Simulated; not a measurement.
# Ir2S2Tl, PBE with spin-orbit coupling: a self-consistent calculation at fixed positions

Program: an electronic-structure code (development build), plane waves with its own PAW datasets. The cell is a known structure type with other elements put in, then strained and with its atoms displaced. It was generated, and needn't be a real material.

## Input

Lengths are in Å, energies in eV and positions fractional. Keys for the starting density, mixing and convergence are left out.

```yaml
crystal:
  lattice:
    - [0.050399, 3.788033, -0.015731]
    - [3.941178, 0.050399, 0.033114]
    - [1.94003, 1.945704, -6.702201]
  atoms:
    - { symbol: Ir, position: [0.707602, 0.227296, 0.496369], spin: 1, spin_axis: [0.26783, 0.26861, -0.92527] }
    - { symbol: Ir, position: [0.227702, 0.717336, 0.522377], spin: 1, spin_axis: [0.26783, 0.26861, -0.92527] }
    - { symbol: S, position: [0.355798, 0.309384, 0.313593] }
    - { symbol: S, position: [0.652792, 0.67968, 0.685159] }
    - { symbol: Tl, position: [0.115623, 0.019445, 0.976463] }
kpoints:
  mp_grid: { grid: [5, 5, 3], shift: [0.0, 0.0, 0.5] }
magnetization:
  noncollinear: true
  spin_orbit: true
scf:
  occupations: { method: fermi_dirac }
hamiltonian:
  pseudopotentials: { kind: paw_fr }
  xc: pbe
basis:
  ecutwfc: 420
```

## Result

- Free energy: -37216.9797 eV per cell, -7443.3959 eV per atom (its zero depends on the PAW datasets)
- Energy extrapolated to zero smearing: -37216.9193 eV per cell
- Valence electrons: 59
- k-points at the start of the run: 75
- Spin: spinor wavefunctions, with every site's spin moment under 0.01 μB

Electrons near each atom are the smooth valence density's integral over a sphere (radii in Å: Ir 1.40, S 1.32, Tl 1.40). The spheres may overlap, only waves up to 11 Å⁻¹ are summed, and the values aren't ionic charges.

| Atom | Electrons |
|---|---|
| Ir 1 | 16.57 |
| Ir 2 | 16.50 |
| S 3 | 5.88 |
| S 4 | 6.09 |
| Tl 5 | 11.17 |

Long-wave Fourier components of the smooth valence density, as its integral over the cell times exp(-iG·r), in electrons:

| h k l | d, Å | Re | Im |
|---|---|---|---|
| 0 0 1 | 6.710 | -22.9 | 3.40 |
| 0 1 0 | 3.798 | 4.91 | -1.29 |
| 0 1 1 | 3.763 | 2.40 | -0.10 |
| 1 0 1 | 3.653 | 6.86 | -3.93 |
| 1 0 0 | 3.637 | 0.66 | -5.68 |
| 0 0 2 | 3.355 | 24.5 | -0.36 |
| 0 1 -1 | 2.982 | 13.8 | -1.13 |
| 0 1 2 | 2.932 | 13.8 | 1.49 |
| 1 0 2 | 2.902 | 6.44 | -3.23 |
| 1 0 -1 | 2.878 | 8.46 | -5.25 |
| 1 1 1 | 2.767 | -8.03 | -9.76 |
| 1 -1 0 | 2.695 | -8.57 | -4.25 |
| 1 1 0 | 2.563 | 17.5 | 1.92 |
| 1 1 2 | 2.553 | 19.6 | 1.25 |

This state isn't known to be the ground state.
